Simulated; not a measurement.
# N2Re2La, r2SCAN: a self-consistent calculation at fixed positions

Program: an electronic-structure code (development build), plane waves with its own PAW datasets. The cell is disordered. It was generated, and needn't be a real material.

## Input

Lengths are in Å, energies in eV and positions fractional. Keys for the starting density, mixing and convergence are left out.

```yaml
crystal:
  lattice:
    - [4.09648, 0.33146, 0.561239]
    - [-0.313577, 4.530781, 0.424022]
    - [-0.287698, 0.246505, 5.331449]
  atoms:
    - { symbol: "N", position: [0.160338, 0.111168, 0.951189] }
    - { symbol: "N", position: [0.765073, 0.103969, 0.672197] }
    - { symbol: Re, position: [0.444904, 0.01539, 0.354435] }
    - { symbol: Re, position: [0.068244, 0.505259, 0.456353] }
    - { symbol: La, position: [0.67199, 0.577906, 0.968204] }
kpoints:
  mp_grid: { grid: [4, 4, 4], shift: [0.5, 0.0, 0.0] }
magnetization:
  spin_polarized: false
scf:
  occupations: { method: fermi_dirac, width: 0.146 }
  lower_state_search: "off"
hamiltonian:
  pseudopotentials: { kind: paw }
  xc: r2scan
basis:
  ecutwfc: 500
```

## Result

- Free energy: -28787.4994 eV per cell, -5757.4999 eV per atom (its zero depends on the PAW datasets)
- Energy extrapolated to zero smearing: -28787.2843 eV per cell
- Valence electrons: 51
- k-points at the start of the run: 32
- Spin: not polarised

Electrons near each atom are the smooth valence density's integral over a sphere (radii in Å: N 1.02, Re 1.40, La 1.40). The spheres may overlap, only waves up to 11 Å⁻¹ are summed, and the values aren't ionic charges.

| Atom | Electrons |
|---|---|
| N 1 | 4.33 |
| N 2 | 4.48 |
| Re 3 | 13.21 |
| Re 4 | 13.24 |
| La 5 | 8.15 |

Long-wave Fourier components of the smooth valence density, as its integral over the cell times exp(-iG·r), in electrons:

| h k l | d, Å | Re | Im |
|---|---|---|---|
| 0 0 1 | 5.272 | -9.47 | -6.16 |
| 0 1 0 | 4.515 | 0.62 | -2.83 |
| 1 0 0 | 4.133 | -0.64 | -2.14 |
| 0 1 1 | 3.696 | 2.00 | -0.92 |
| 1 0 1 | 3.392 | -9.93 | 10.2 |
| 0 1 -1 | 3.213 | -0.99 | 2.95 |
| 1 0 -1 | 3.129 | 3.34 | -0.14 |
| 1 1 0 | 3.067 | -13.7 | -3.32 |
| 1 -1 0 | 3.030 | -10.2 | -0.76 |
| 1 1 1 | 2.853 | 8.72 | -0.26 |
| 1 -1 -1 | 2.666 | 19.4 | -11.3 |
| 0 0 2 | 2.636 | 7.64 | 10.9 |
| 1 -1 1 | 2.590 | 12.4 | 2.18 |
| 1 1 -1 | 2.486 | 9.05 | -16.1 |

This state isn't known to be the ground state.
